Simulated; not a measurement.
# Ni4Ho4, PBE: a self-consistent calculation at fixed positions

Program: an electronic-structure code (development build), plane waves with its own PAW datasets. The cell matches entry 1527413 of the Crystallography Open Database, at 1.011 times its volume per atom.

## Input

Lengths are in Å, energies in eV and positions fractional. Keys for the starting density, mixing and convergence are left out.

```yaml
crystal:
  lattice:
    - [7.03559389, 0.0, 0.0]
    - [0.0, 4.15511537, 0.0]
    - [0.0, 0.0, 5.44982523]
  atoms:
    - { symbol: Ni, position: [0.027, 0.25, 0.615], spin: 2.0 }
    - { symbol: Ni, position: [0.473, 0.75, 0.115], spin: 2.0 }
    - { symbol: Ni, position: [0.527, 0.25, 0.885], spin: 2.0 }
    - { symbol: Ni, position: [0.973, 0.75, 0.385], spin: 2.0 }
    - { symbol: Ho, position: [0.181, 0.25, 0.128], spin: 4.0 }
    - { symbol: Ho, position: [0.319, 0.75, 0.628], spin: 4.0 }
    - { symbol: Ho, position: [0.681, 0.25, 0.372], spin: 4.0 }
    - { symbol: Ho, position: [0.819, 0.75, 0.872], spin: 4.0 }
kpoints:
  mp_grid: { grid: [3, 4, 4], shift: [0.5, 0.0, 0.5] }
magnetization:
  spin_polarized: true
scf:
  occupations: { method: cold, width: 0.2906 }
hamiltonian:
  pseudopotentials: { kind: paw }
  xc: pbe
basis:
  ecutwfc: 420
```

## Result

- Free energy: -68638.8524 eV per cell, -8579.8566 eV per atom (its zero depends on the PAW datasets)
- Energy extrapolated to zero smearing: -68638.8422 eV per cell
- Valence electrons: 156
- k-points at the start of the run: 24 (the crystal's symmetry wasn't imposed)
- Spin: collinear
- Total spin moment of the cell: about 14.8 μB

Electrons near each atom are the smooth valence density's integral over a sphere (radii in Å: Ni 1.38, Ho 1.40). The spheres may overlap, only waves up to 11 Å⁻¹ are summed, and the values aren't ionic charges. The spin moments are the program's own, from other spheres that don't overlap.

| Atom | Electrons | Spin moment, μB |
|---|---|---|
| Ni 1 | 17.67 | 0.01 |
| Ni 2 | 17.67 | 0.01 |
| Ni 3 | 17.67 | 0.01 |
| Ni 4 | 17.67 | 0.01 |
| Ho 5 | 18.90 | 3.66 |
| Ho 6 | 18.90 | 3.66 |
| Ho 7 | 18.90 | 3.66 |
| Ho 8 | 18.90 | 3.66 |

Long-wave Fourier components of the smooth valence density, as its integral over the cell times exp(-iG·r), in electrons:

| h k l | d, Å | Re | Im |
|---|---|---|---|
| 1 0 1 | 4.308 | -27.0 | 0.00 |
| 1 0 -1 | 4.308 | -27.0 | 0.00 |
| 2 0 0 | 3.518 | 16.6 | 0.00 |
| 0 1 1 | 3.304 | -3.61 | 0.00 |
| 0 1 -1 | 3.304 | 3.61 | 0.00 |
| 1 1 1 | 2.991 | -27.1 | 0.00 |
| 1 1 -1 | 2.991 | -27.1 | 0.00 |
| 1 -1 1 | 2.991 | 27.0 | 0.00 |
| 1 -1 -1 | 2.991 | 27.0 | 0.00 |
| 2 0 1 | 2.956 | -17.4 | 0.00 |
| 2 0 -1 | 2.956 | 17.4 | 0.00 |
| 0 0 2 | 2.725 | 4.42 | 0.00 |
| 2 1 0 | 2.685 | -55.0 | 0.00 |
| 2 -1 0 | 2.685 | 55.0 | 0.00 |

This state isn't known to be the ground state. An open f shell has many self-consistent states, and a run often ends in a higher one.
